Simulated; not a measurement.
# AgCrSe2, r2SCAN +U with spin-orbit coupling: a self-consistent calculation at fixed positions

Program: an electronic-structure code (development build), plane waves with its own PAW datasets. The cell is strained, with displaced atoms. It was generated, and needn't be a real material.

## Input

Lengths are in Å, energies in eV and positions fractional. Keys for the starting density, mixing and convergence are left out.

```yaml
crystal:
  lattice:
    - [1.86181, 3.224761, 5.2e-05]
    - [-1.862074, 3.224914, 0.00011]
    - [-2.1e-05, -2.149712, 7.15658]
  atoms:
    - { symbol: Ag, position: [0.130386, 0.156872, 0.457549] }
    - { symbol: Cr, position: [0.964569, 0.07465, 0.005787], spin: 3, spin_axis: [0.0, -0.28768, 0.95773] }
    - { symbol: Se, position: [0.248683, 0.269406, 0.824773] }
    - { symbol: Se, position: [0.728192, 0.753298, 0.179659] }
kpoints:
  mp_grid: { grid: [6, 6, 3], shift: [0.0, 0.0, 0.0] }
magnetization:
  noncollinear: true
  spin_orbit: true
scf:
  occupations: { method: fermi_dirac, width: 0.0197 }
hamiltonian:
  pseudopotentials: { kind: paw_fr }
  xc: r2scan
  hubbard:
    projectors: all-electron-ortho-atomic
    sites: [{ species: Cr, l: d, u_eff: 5.49 }]
basis:
  ecutwfc: 500
```

## Result

- Free energy: -21926.5440 eV per cell, -5481.6360 eV per atom (its zero depends on the PAW datasets)
- Energy extrapolated to zero smearing: -21926.5438 eV per cell
- Valence electrons: 65
- k-points at the start of the run: 108
- Spin: spinor wavefunctions
- Total spin moment of the cell: about (0.0, -0.9, 2.9) μB

Electrons near each atom are the smooth valence density's integral over a sphere (radii in Å: Ag 1.40, Cr 1.40, Se 1.40). The spheres may overlap, only waves up to 11 Å⁻¹ are summed, and the values aren't ionic charges. The spin moments are the program's own, under a smooth weight round each atom that overlaps its neighbours', so an atom can show some of a neighbour's spin and they needn't add up to the total.

| Atom | Electrons | Spin moment (x, y, z), μB |
|---|---|---|
| Ag 1 | 17.88 | 0.00, 0.01, -0.04 |
| Cr 2 | 13.42 | 0.00, -0.93, 3.09 |
| Se 3 | 15.21 | 0.00, 0.06, -0.20 |
| Se 4 | 15.25 | 0.00, 0.04, -0.13 |

Eigenvalues of the Hubbard occupation matrices (spin and orbital together):

- Cr 2 3d: 0.04 0.04 0.05 0.16 0.20 0.62 0.66 0.99 0.99 0.99

Long-wave Fourier components of the smooth valence density, as its integral over the cell times exp(-iG·r), in electrons:

| h k l | d, Å | Re | Im |
|---|---|---|---|
| 0 0 1 | 7.157 | 8.96 | -5.23 |
| 0 0 2 | 3.578 | 7.65 | 6.83 |
| 0 1 0 | 3.189 | 14.8 | -15.3 |
| 1 0 0 | 3.189 | 17.0 | -7.58 |
| 1 1 -1 | 3.189 | 8.26 | 9.41 |
| 0 1 -1 | 3.089 | -15.8 | 9.42 |
| 1 1 0 | 3.088 | -15.8 | -14.9 |
| 1 0 -1 | 3.088 | -17.3 | 12.1 |
| 0 1 1 | 2.764 | 16.8 | 1.98 |
| 1 0 1 | 2.764 | 16.5 | 8.94 |
| 1 1 -2 | 2.764 | 14.9 | -9.69 |
| 1 1 1 | 2.579 | -2.88 | 8.98 |
| 0 1 -2 | 2.579 | -6.51 | -13.8 |
| 1 0 -2 | 2.579 | -4.13 | -9.97 |

This state isn't known to be the ground state.
